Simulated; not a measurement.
# Lu2Cl2O4H4, PBE: a self-consistent calculation at fixed positions

Program: an electronic-structure code (development build), plane waves with its own PAW datasets. The cell is strained, with displaced atoms. It was generated, and needn't be a real material.

## Input

Lengths are in Å, energies in eV and positions fractional. Keys for the starting density, mixing and convergence are left out.

```yaml
crystal:
  lattice:
    - [6.138123, -0.031483, -0.006936]
    - [-0.017887, 3.489488, 0.053828]
    - [-1.680967, 0.105579, 6.393137]
  atoms:
    - { symbol: Lu, position: [0.270883, 0.265524, 0.093062] }
    - { symbol: Lu, position: [0.709953, 0.76177, 0.886601] }
    - { symbol: Cl, position: [0.219912, 0.748252, 0.418686] }
    - { symbol: Cl, position: [0.768204, 0.26579, 0.577348] }
    - { symbol: O, position: [0.085717, 0.763379, 0.897521] }
    - { symbol: O, position: [0.879888, 0.2545, 0.089603] }
    - { symbol: H, position: [0.136686, 0.763413, 0.753026] }
    - { symbol: H, position: [0.887159, 0.28087, 0.247031] }
    - { symbol: O, position: [0.52943, 0.738333, 0.160874] }
    - { symbol: O, position: [0.474202, 0.248249, 0.841634] }
    - { symbol: H, position: [0.653771, 0.745266, 0.303029] }
    - { symbol: H, position: [0.363821, 0.213206, 0.715203] }
kpoints:
  mp_grid: { grid: [3, 5, 3], shift: [0.0, 0.5, 0.0] }
magnetization:
  spin_polarized: false
scf:
  occupations: { method: fermi_dirac }
  lower_state_search: "off"
hamiltonian:
  pseudopotentials: { kind: paw }
  xc: pbe
basis:
  ecutwfc: 420
```

## Result

- Free energy: -33970.7884 eV per cell, -2830.8990 eV per atom (its zero depends on the PAW datasets)
- Energy extrapolated to zero smearing: -33970.7884 eV per cell
- Valence electrons: 92
- k-points at the start of the run: 23
- Spin: not polarised

Electrons near each atom are the smooth valence density's integral over a sphere (radii in Å: Lu 1.40, Cl 1.28, O 0.95, H 0.66). The spheres may overlap, only waves up to 11 Å⁻¹ are summed, and the values aren't ionic charges.

| Atom | Electrons |
|---|---|
| Lu 1 | 22.92 |
| Lu 2 | 23.01 |
| Cl 3 | 6.25 |
| Cl 4 | 6.28 |
| O 5 | 5.82 |
| O 6 | 5.85 |
| H 7 | 0.81 |
| H 8 | 0.88 |
| O 9 | 5.83 |
| O 10 | 5.96 |
| H 11 | 0.86 |
| H 12 | 1.12 |

Long-wave Fourier components of the smooth valence density, as its integral over the cell times exp(-iG·r), in electrons:

| h k l | d, Å | Re | Im |
|---|---|---|---|
| 0 0 1 | 6.389 | 40.1 | 2.47 |
| 1 0 0 | 5.935 | -8.61 | 0.69 |
| 1 0 -1 | 5.036 | 16.7 | 0.36 |
| 1 0 1 | 3.882 | -26.3 | -2.43 |
| 0 1 0 | 3.488 | -0.88 | 0.02 |
| 0 0 2 | 3.195 | 11.2 | 1.73 |
| 1 0 -2 | 3.171 | 25.8 | -2.16 |
| 0 1 1 | 3.102 | -15.0 | 0.88 |
| 0 1 -1 | 3.023 | 14.7 | -4.12 |
| 1 -1 0 | 3.010 | 23.1 | 3.21 |
| 1 1 0 | 3.004 | -22.5 | 0.87 |
| 2 0 -1 | 2.999 | -21.9 | -1.96 |
| 2 0 0 | 2.967 | -27.4 | -3.96 |
| 1 -1 -1 | 2.903 | 20.0 | 2.21 |

This state isn't known to be the ground state.
